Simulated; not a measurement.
# Se4Rh2, PBE +U: a self-consistent calculation at fixed positions

Program: an electronic-structure code (development build), plane waves with its own PAW datasets. The cell is a known structure type with other elements put in, at an estimated volume. It was generated, and needn't be a real material.

## Input

Lengths are in Å, energies in eV and positions fractional. Keys for the starting density, mixing and convergence are left out.

```yaml
crystal:
  lattice:
    - [3.65092055, 0.0, 0.0]
    - [-3.65092055, 6.32358022, 0.0]
    - [0.0, 0.0, 4.92753707]
  atoms:
    - { symbol: Se, position: [0.3333, 0.33335, 0.255] }
    - { symbol: Se, position: [0.3333, 0.83335, 0.255] }
    - { symbol: Se, position: [0.6667, 0.16665, 0.745] }
    - { symbol: Se, position: [0.6667, 0.66665, 0.745] }
    - { symbol: Rh, position: [0.0, 0.0, 0.0] }
    - { symbol: Rh, position: [0.0, 0.5, 0.0] }
kpoints:
  mp_grid: { grid: [6, 3, 4], shift: [0.0, 0.5, 0.5] }
magnetization:
  spin_polarized: true
scf:
  occupations: { method: fermi_dirac }
hamiltonian:
  pseudopotentials: { kind: paw }
  xc: pbe
  hubbard:
    projectors: all-electron-ortho-atomic
    sites:
      - { species: Rh, l: d, u_eff: 0.66 }
      - { species: Se, l: p, u_eff: 0.0 }
    v: [{ species: [Rh, Se], l: [d, p], v: 0.57, r_cut: 2.945 }]
basis:
  ecutwfc: 420
```

## Result

- Free energy: -34684.3390 eV per cell, -5780.7232 eV per atom (its zero depends on the PAW datasets)
- Energy extrapolated to zero smearing: -34684.2810 eV per cell
- Valence electrons: 98
- k-points at the start of the run: 36
- Spin: collinear, with every site's spin moment under 0.01 μB

Electrons near each atom are the smooth valence density's integral over a sphere (radii in Å: Se 1.40, Rh 1.40). The spheres may overlap, only waves up to 11 Å⁻¹ are summed, and the values aren't ionic charges.

| Atom | Electrons |
|---|---|
| Se 1 | 15.11 |
| Se 2 | 15.11 |
| Se 3 | 15.11 |
| Se 4 | 15.11 |
| Rh 5 | 16.58 |
| Rh 6 | 16.58 |

Long-wave Fourier components of the smooth valence density, as the integral over the cell of the density times exp(-iG·r), in electrons:

| h k l | d, Å | Re | Im |
|---|---|---|---|
| 0 0 1 | 4.928 | 26.5 | 0.00 |
| 1 0 0 | 3.162 | -0.03 | 0.00 |
| 1 -2 0 | 3.162 | -0.05 | 0.00 |
| 0 2 1 | 2.661 | 54.3 | 0.00 |
| 0 2 -1 | 2.661 | -14.8 | 0.00 |
| 1 0 1 | 2.661 | -14.8 | 0.00 |
| 1 0 -1 | 2.661 | 54.3 | 0.00 |
| 1 -2 1 | 2.661 | 54.3 | 0.00 |
| 1 -2 -1 | 2.661 | -14.8 | 0.00 |
| 0 0 2 | 2.464 | -19.9 | 0.00 |
| 0 2 2 | 1.943 | 26.1 | 0.00 |
| 0 2 -2 | 1.943 | 29.5 | 0.00 |
| 1 0 2 | 1.943 | 29.5 | 0.00 |
| 1 0 -2 | 1.943 | 26.1 | 0.00 |

This state isn't known to be the ground state.
